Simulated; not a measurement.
# RuTi, PBE: a self-consistent calculation at fixed positions

Program: an electronic-structure code (development build), plane waves with its own PAW datasets. The cell matches entry 1527977 of the Crystallography Open Database, at 0.989 times its volume per atom.

## Input

Lengths are in Å, energies in eV and positions fractional. Keys for the starting density, mixing and convergence are left out.

```yaml
crystal:
  lattice:
    - [3.055446, 0.0, 0.0]
    - [0.0, 3.055446, 0.0]
    - [0.0, 0.0, 3.055446]
  atoms:
    - { symbol: Ru, position: [0.0, 0.0, 0.0] }
    - { symbol: Ti, position: [0.5, 0.5, 0.5] }
kpoints:
  mp_grid: { grid: [6, 6, 6], shift: [0.0, 0.0, 0.0] }
magnetization:
  spin_polarized: false
scf:
  occupations: { method: fermi_dirac }
  lower_state_search: "off"
hamiltonian:
  pseudopotentials: { kind: paw }
  xc: pbe
basis:
  ecutwfc: 420
```

## Result

- Free energy: -8379.8256 eV per cell, -4189.9128 eV per atom (its zero depends on the PAW datasets)
- Energy extrapolated to zero smearing: -8379.8116 eV per cell
- Valence electrons: 28
- k-points at the start of the run: 20
- Spin: not polarised

Electrons near each atom are the smooth valence density's integral over a sphere (radii in Å: Ru 1.40, Ti 1.40). The spheres may overlap, only waves up to 11 Å⁻¹ are summed, and the values aren't ionic charges.

| Atom | Electrons |
|---|---|
| Ru 1 | 15.35 |
| Ti 2 | 11.29 |

Long-wave Fourier components of the smooth valence density, as its integral over the cell times exp(-iG·r), in electrons:

| h k l | d, Å | Re | Im |
|---|---|---|---|
| 0 0 1 | 3.055 | 2.42 | 0.00 |
| 0 1 0 | 3.055 | 2.42 | 0.00 |
| 1 0 0 | 3.055 | 2.42 | 0.00 |
| 0 1 1 | 2.160 | 11.7 | 0.00 |
| 0 1 -1 | 2.160 | 11.7 | 0.00 |
| 1 0 1 | 2.160 | 11.7 | 0.00 |
| 1 0 -1 | 2.160 | 11.7 | 0.00 |
| 1 1 0 | 2.160 | 11.7 | 0.00 |
| 1 -1 0 | 2.160 | 11.7 | 0.00 |
| 1 1 1 | 1.764 | 0.52 | 0.00 |
| 1 1 -1 | 1.764 | 0.52 | 0.00 |
| 1 -1 1 | 1.764 | 0.52 | 0.00 |
| 1 -1 -1 | 1.764 | 0.52 | 0.00 |
| 0 0 2 | 1.528 | 6.29 | 0.00 |

This state isn't known to be the ground state.
